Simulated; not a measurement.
# Pt6B2Pr2, r2SCAN +U: a self-consistent calculation at fixed positions

Program: an electronic-structure code (development build), plane waves with its own PAW datasets. The cell matches entry 1511302 of the Crystallography Open Database, at 0.992 times its volume per atom.

## Input

Lengths are in Å, energies in eV and positions fractional. Keys for the starting density, mixing and convergence are left out.

```yaml
crystal:
  lattice:
    - [3.9836421, 3.9836421, 0.0]
    - [3.9836421, -3.9836421, 0.0]
    - [0.0, 0.0, 5.04661143]
  atoms:
    - { symbol: Pt, position: [0.25, 0.75, 0.5] }
    - { symbol: Pt, position: [0.75, 0.25, 0.5] }
    - { symbol: Pt, position: [0.25, 0.25, 0.5] }
    - { symbol: Pt, position: [0.75, 0.75, 0.5] }
    - { symbol: B, position: [0.0, 0.5, 0.665] }
    - { symbol: B, position: [0.5, 0.0, 0.665] }
    - { symbol: Pr, position: [0.0, 0.0, 0.0], spin: 2.0 }
    - { symbol: Pr, position: [0.5, 0.5, 0.0], spin: 2.0 }
    - { symbol: Pt, position: [0.0, 0.5, 0.1076] }
    - { symbol: Pt, position: [0.5, 0.0, 0.1076] }
kpoints:
  mp_grid: { grid: [3, 3, 4], shift: [0.0, 0.0, 0.0] }
magnetization:
  spin_polarized: true
scf:
  occupations: { method: gaussian, width: 0.0229 }
hamiltonian:
  pseudopotentials: { kind: paw }
  xc: r2scan
  hubbard:
    projectors: all-electron-ortho-atomic
    sites: [{ species: Pr, l: f, u_eff: 4.65 }]
basis:
  ecutwfc: 500
```

## Result

- Free energy: -89439.6032 eV per cell, -8943.9603 eV per atom (its zero depends on the PAW datasets)
- Energy extrapolated to zero smearing: -89439.6026 eV per cell
- Valence electrons: 140
- k-points at the start of the run: 19 (the crystal's symmetry wasn't imposed)
- Spin: collinear
- Total spin moment of the cell: about 4.2 μB

Electrons near each atom are the smooth valence density's integral over a sphere (radii in Å: Pt 1.40, B 1.15, Pr 1.40). The spheres may overlap, only waves up to 11 Å⁻¹ are summed, and the values aren't ionic charges. The spin moments are the program's own, from other spheres that don't overlap.

| Atom | Electrons | Spin moment, μB |
|---|---|---|
| Pt 1 | 17.25 | -0.01 |
| Pt 2 | 17.25 | -0.01 |
| Pt 3 | 17.25 | -0.01 |
| Pt 4 | 17.25 | -0.01 |
| B 5 | 3.12 | 0.00 |
| B 6 | 3.12 | 0.00 |
| Pr 7 | 10.48 | 2.00 |
| Pr 8 | 10.48 | 2.00 |
| Pt 9 | 17.29 | -0.02 |
| Pt 10 | 17.29 | -0.02 |

Long-wave Fourier components of the smooth valence density, as its integral over the cell times exp(-iG·r), in electrons:

| h k l | d, Å | Re | Im |
|---|---|---|---|
| 0 0 1 | 5.047 | -20.0 | -14.7 |
| 1 -1 0 | 3.984 | -15.1 | 0.00 |
| 1 1 0 | 3.984 | -15.1 | 0.00 |
| 1 -1 1 | 3.127 | -4.62 | 11.5 |
| 1 -1 -1 | 3.127 | -4.62 | -11.5 |
| 1 1 1 | 3.127 | -4.62 | 11.5 |
| 1 1 -1 | 3.127 | -4.62 | -11.5 |
| 0 2 0 | 2.817 | -7.86 | 0.00 |
| 2 0 0 | 2.817 | -7.86 | 0.00 |
| 0 0 2 | 2.523 | 47.5 | -19.5 |
| 1 2 0 | 2.519 | 0.03 | 0.00 |
| 2 -1 0 | 2.519 | -0.03 | 0.00 |
| 1 -2 0 | 2.519 | -0.03 | 0.00 |
| 2 1 0 | 2.519 | 0.03 | 0.00 |

This state isn't known to be the ground state. An open f shell has many self-consistent states, and a run often ends in a higher one.
